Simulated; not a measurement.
# Se2CrCu, HSE06: a self-consistent calculation at fixed positions

Program: an electronic-structure code (development build), plane waves with its own PAW datasets. The cell is strained, with displaced atoms. It was generated, and needn't be a real material.

## Input

Lengths are in Å, energies in eV and positions fractional. Keys for the starting density, mixing and convergence are left out.

```yaml
crystal:
  lattice:
    - [3.74858, -0.011648, 0.005958]
    - [-1.884377, 3.140401, -0.034348]
    - [-1.867188, 0.987062, 6.340913]
  atoms:
    - { symbol: Se, position: [0.273989, 0.731742, 0.786451] }
    - { symbol: Cr, position: [0.987764, 0.984374, 0.006761], spin: 3.0 }
    - { symbol: Cu, position: [0.143762, 0.838248, 0.431334], spin: 1.0 }
    - { symbol: Se, position: [0.742146, 0.267075, 0.218571] }
kpoints:
  mp_grid: { grid: [3, 4, 2], shift: [0, 0, 0] }
magnetization:
  spin_polarized: true
scf:
  occupations: { method: fermi_dirac }
hamiltonian:
  pseudopotentials: { kind: paw }
  xc: hse06
basis:
  ecutwfc: 420
```

## Result

The hybrid ran on the mesh above. Its free energy and density were then corrected to a 6×6×3 mesh, by adding the change that a PBE run showed between the two meshes.

- Free energy: -20944.2711 eV per cell, -5236.0678 eV per atom (its zero depends on the PAW datasets)
- Valence electrons: 65
- k-points at the start of the run: 14
- Spin: collinear
- Total spin moment of the cell: about 2.9 μB

Electrons near each atom are the smooth valence density's integral over a sphere (radii in Å: Se 1.40, Cr 1.40, Cu 1.40). The spheres may overlap, only waves up to 11 Å⁻¹ are summed, and the values aren't ionic charges. The spin moments are the program's own, from other spheres that don't overlap.

| Atom | Electrons | Spin moment, μB |
|---|---|---|
| Se 1 | 15.23 | -0.12 |
| Cr 2 | 13.31 | 2.96 |
| Cu 3 | 18.68 | -0.01 |
| Se 4 | 15.33 | -0.07 |

Long-wave Fourier components of the smooth valence density, as its integral over the cell times exp(-iG·r), in electrons:

| h k l | d, Å | Re | Im |
|---|---|---|---|
| 0 0 1 | 6.353 | 2.54 | -8.00 |
| 0 0 2 | 3.177 | -1.18 | 11.2 |
| 1 -1 -1 | 3.174 | 20.2 | 10.8 |
| 1 0 0 | 3.160 | 16.6 | -10.9 |
| 0 1 0 | 3.103 | 14.8 | 13.5 |
| 1 -1 0 | 3.068 | -17.2 | -12.9 |
| 1 0 -1 | 3.048 | -16.0 | 16.2 |
| 0 1 1 | 2.960 | -14.0 | -13.6 |
| 1 -1 -2 | 2.655 | 15.1 | -4.72 |
| 1 0 1 | 2.652 | 15.2 | 5.29 |
| 0 1 -1 | 2.643 | 15.8 | -6.03 |
| 1 -1 1 | 2.478 | -0.82 | 13.3 |
| 1 0 -2 | 2.464 | -0.69 | -11.5 |
| 0 1 2 | 2.397 | -1.83 | 12.7 |

This state isn't known to be the ground state.
